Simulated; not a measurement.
# Si2Br6Rb2, a composed functional: a self-consistent calculation at fixed positions

Program: an electronic-structure code (development build), plane waves with its own PAW datasets. The cell is a known structure type with other elements put in, at an estimated volume. It was generated, and needn't be a real material.

## Input

Lengths are in Å, energies in eV and positions fractional. Keys for the starting density, mixing and convergence are left out.

```yaml
crystal:
  lattice:
    - [8.255622, 0.0, 0.0]
    - [0.0, 7.173544, 0.0]
    - [-1.686419, 0.0, 5.752199]
  atoms:
    - { symbol: Si, position: [0.1205, 0.25, 0.0738] }
    - { symbol: Si, position: [0.8795, 0.75, 0.9262] }
    - { symbol: Br, position: [0.1256, 0.25, 0.6761] }
    - { symbol: Br, position: [0.8744, 0.75, 0.3239] }
    - { symbol: Br, position: [0.3233, 0.0062, 0.1878] }
    - { symbol: Br, position: [0.6767, 0.5062, 0.8122] }
    - { symbol: Br, position: [0.6767, 0.9938, 0.8122] }
    - { symbol: Br, position: [0.3233, 0.4938, 0.1878] }
    - { symbol: Rb, position: [0.7057, 0.25, 0.3257] }
    - { symbol: Rb, position: [0.2943, 0.75, 0.6743] }
kpoints:
  mp_grid: { grid: [3, 3, 3], shift: [0.0, 0.5, 0.0] }
magnetization:
  spin_polarized: false
scf:
  occupations: { method: cold, width: 0.0255 }
  lower_state_search: "off"
hamiltonian:
  pseudopotentials: { kind: paw }
  xc: { exchange: r2scan, correlation: pbe }
basis:
  ecutwfc: 500
```

## Result

- Free energy: -24599.1146 eV per cell, -2459.9115 eV per atom (its zero depends on the PAW datasets)
- Energy extrapolated to zero smearing: -24599.1146 eV per cell
- Valence electrons: 68
- k-points at the start of the run: 10
- Spin: not polarised

Electrons near each atom are the smooth valence density's integral over a sphere (radii in Å: Si 1.40, Br 1.40, Rb 1.40). The spheres may overlap, only waves up to 11 Å⁻¹ are summed, and the values aren't ionic charges.

| Atom | Electrons |
|---|---|
| Si 1 | 3.09 |
| Si 2 | 3.09 |
| Br 3 | 6.15 |
| Br 4 | 6.15 |
| Br 5 | 6.17 |
| Br 6 | 6.17 |
| Br 7 | 6.17 |
| Br 8 | 6.17 |
| Rb 9 | 7.46 |
| Rb 10 | 7.46 |

Long-wave Fourier components of the smooth valence density, as its integral over the cell times exp(-iG·r), in electrons:

| h k l | d, Å | Re | Im |
|---|---|---|---|
| 1 0 0 | 7.922 | -1.78 | 0.00 |
| 0 0 1 | 5.752 | 1.95 | 0.00 |
| 1 0 -1 | 5.439 | -0.98 | 0.00 |
| 1 1 0 | 5.317 | 1.17 | 0.00 |
| 1 -1 0 | 5.317 | -1.17 | 0.00 |
| 0 1 1 | 4.488 | -4.86 | 0.00 |
| 0 1 -1 | 4.488 | 4.86 | 0.00 |
| 1 1 -1 | 4.334 | -12.6 | 0.00 |
| 1 -1 -1 | 4.334 | 12.6 | 0.00 |
| 1 0 1 | 4.134 | -2.31 | 0.00 |
| 2 0 0 | 3.961 | -19.3 | 0.00 |
| 2 0 -1 | 3.800 | -12.0 | 0.00 |
| 0 2 0 | 3.587 | -5.51 | 0.00 |
| 1 1 1 | 3.582 | 2.59 | 0.00 |

This state isn't known to be the ground state.
